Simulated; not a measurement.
# Pb2Tl4Zr2Se8, r2SCAN: a self-consistent calculation at fixed positions

Program: an electronic-structure code (development build), plane waves with its own PAW datasets. The cell is a slab in vacuum. It was generated, and needn't be a real material.

## Input

Lengths are in Å, energies in eV and positions fractional. Keys for the starting density, mixing and convergence are left out.

```yaml
crystal:
  lattice:
    - [9.063839, 0.0, 0.0]
    - [-4.194975, -7.550426, 0.0]
    - [0.0, 0.0, 22.42328996]
  atoms:
    - { symbol: Pb, position: [0.195525, 0.724114, 0.53426534] }
    - { symbol: Pb, position: [0.042465, 0.406793, 0.37907016] }
    - { symbol: Tl, position: [0.677577, 0.716948, 0.5465499] }
    - { symbol: Tl, position: [0.678625, 0.211852, 0.52922146] }
    - { symbol: Tl, position: [0.516452, 0.389671, 0.38001776] }
    - { symbol: Tl, position: [0.558069, 0.900687, 0.39443999] }
    - { symbol: Zr, position: [0.18352, 0.214907, 0.53138912] }
    - { symbol: Zr, position: [0.030727, 0.897683, 0.38437879] }
    - { symbol: Se, position: [0.440455, 0.313138, 0.60466895] }
    - { symbol: Se, position: [0.913037, 0.056748, 0.45667075] }
    - { symbol: Se, position: [0.050843, 0.923653, 0.61655511] }
    - { symbol: Se, position: [0.320222, 0.060879, 0.4579842] }
    - { symbol: Se, position: [0.338311, 0.507969, 0.47079568] }
    - { symbol: Se, position: [0.03873, 0.359033, 0.59949998] }
    - { symbol: Se, position: [0.887007, 0.599504, 0.45248193] }
    - { symbol: Se, position: [0.48364, 0.889371, 0.62092985] }
kpoints:
  mp_grid: { grid: [3, 3, 1], shift: [0.0, 0.0, 0.0] }
magnetization:
  spin_polarized: false
scf:
  occupations: { method: fermi_dirac, width: 0.0104 }
  lower_state_search: "off"
hamiltonian:
  pseudopotentials: { kind: paw }
  xc: r2scan
efield:
  axis: 3
  dipole_correction: true
basis:
  ecutwfc: 500
```

## Result

- Free energy: -121894.7390 eV per cell, -7618.4212 eV per atom (its zero depends on the PAW datasets)
- Energy extrapolated to zero smearing: -121894.7365 eV per cell
- Valence electrons: 232
- k-points at the start of the run: 5
- Spin: not polarised

Electrons near each atom are the smooth valence density's integral over a sphere (radii in Å: Pb 1.40, Tl 1.40, Zr 1.40, Se 1.40). The spheres may overlap, only waves up to 11 Å⁻¹ are summed, and the values aren't ionic charges.

| Atom | Electrons |
|---|---|
| Pb 1 | 11.85 |
| Pb 2 | 11.83 |
| Tl 3 | 11.11 |
| Tl 4 | 11.14 |
| Tl 5 | 11.16 |
| Tl 6 | 11.12 |
| Zr 7 | 9.90 |
| Zr 8 | 9.80 |
| Se 9 | 14.83 |
| Se 10 | 15.05 |
| Se 11 | 14.74 |
| Se 12 | 15.03 |
| Se 13 | 15.03 |
| Se 14 | 14.87 |
| Se 15 | 14.92 |
| Se 16 | 14.72 |

Long-wave Fourier components of the smooth valence density, as its integral over the cell times exp(-iG·r), in electrons:

| h k l | d, Å | Re | Im |
|---|---|---|---|
| 0 0 1 | 22.423 | -198 | 2.15 |
| 0 0 2 | 11.212 | 115 | -3.24 |
| 1 0 0 | 7.923 | 8.08 | -24.7 |
| 1 -1 0 | 7.617 | 12.6 | -0.92 |
| 0 1 0 | 7.550 | 9.36 | -9.40 |
| 0 0 3 | 7.474 | -23.7 | 1.21 |
| 1 0 1 | 7.471 | 0.35 | 15.4 |
| 1 0 -1 | 7.471 | -15.6 | 26.5 |
| 1 -1 1 | 7.213 | -12.7 | -0.80 |
| 1 -1 -1 | 7.213 | -10.1 | 2.39 |
| 0 1 1 | 7.156 | -6.25 | 16.5 |
| 0 1 -1 | 7.156 | -7.25 | -0.26 |
| 1 0 2 | 6.471 | -5.37 | -3.51 |
| 1 0 -2 | 6.471 | 18.2 | -20.4 |

This state isn't known to be the ground state.
